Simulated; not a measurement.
# S3Ti, PBE: a self-consistent calculation at fixed positions

Program: an electronic-structure code (development build), plane waves with its own PAW datasets. The cell is a known structure type with other elements put in, then strained and with its atoms displaced. It was generated, and needn't be a real material.

## Input

Lengths are in Å, energies in eV and positions fractional. Keys for the starting density, mixing and convergence are left out.

```yaml
crystal:
  lattice:
    - [4.524142, -0.011665, -0.009377]
    - [-0.011665, 4.551934, 0.025113]
    - [-0.009377, 0.025113, 4.603785]
  atoms:
    - { symbol: S, position: [0.49394, 0.01672, 0.998743] }
    - { symbol: S, position: [0.982207, 0.538506, 0.01207] }
    - { symbol: S, position: [0.032535, 0.039556, 0.510227] }
    - { symbol: Ti, position: [0.970612, 0.028504, 0.014738] }
kpoints:
  mp_grid: { grid: [4, 4, 4], shift: [0.5, 0.0, 0.0] }
magnetization:
  spin_polarized: false
scf:
  occupations: { method: fermi_dirac }
  lower_state_search: "off"
hamiltonian:
  pseudopotentials: { kind: paw }
  xc: pbe
basis:
  ecutwfc: 420
```

## Result

- Free energy: -5207.2303 eV per cell, -1301.8076 eV per atom (its zero depends on the PAW datasets)
- Energy extrapolated to zero smearing: -5207.1545 eV per cell
- Valence electrons: 30
- k-points at the start of the run: 32
- Spin: not polarised

Electrons near each atom are the smooth valence density's integral over a sphere (radii in Å: S 1.32, Ti 1.40). The spheres may overlap, only waves up to 11 Å⁻¹ are summed, and the values aren't ionic charges.

| Atom | Electrons |
|---|---|
| S 1 | 5.32 |
| S 2 | 5.27 |
| S 3 | 5.23 |
| Ti 4 | 11.66 |

Long-wave Fourier components of the smooth valence density, as its integral over the cell times exp(-iG·r), in electrons:

| h k l | d, Å | Re | Im |
|---|---|---|---|
| 0 0 1 | 4.604 | 13.5 | -0.89 |
| 0 1 0 | 4.552 | 13.3 | -2.11 |
| 1 0 0 | 4.524 | 13.1 | 1.22 |
| 0 1 1 | 3.255 | 4.81 | -0.55 |
| 1 0 -1 | 3.233 | 4.48 | 2.98 |
| 1 0 1 | 3.220 | 4.86 | 1.45 |
| 0 1 -1 | 3.219 | 4.85 | 0.03 |
| 1 -1 0 | 3.217 | 4.48 | 1.47 |
| 1 1 0 | 3.201 | 4.52 | -0.57 |
| 1 -1 -1 | 2.650 | 0.02 | 1.56 |
| 1 1 1 | 2.634 | 0.81 | 0.98 |
| 1 -1 1 | 2.624 | 0.41 | 0.94 |
| 1 1 -1 | 2.622 | 0.68 | 1.68 |
| 0 0 2 | 2.302 | 9.74 | -1.40 |

This state isn't known to be the ground state.
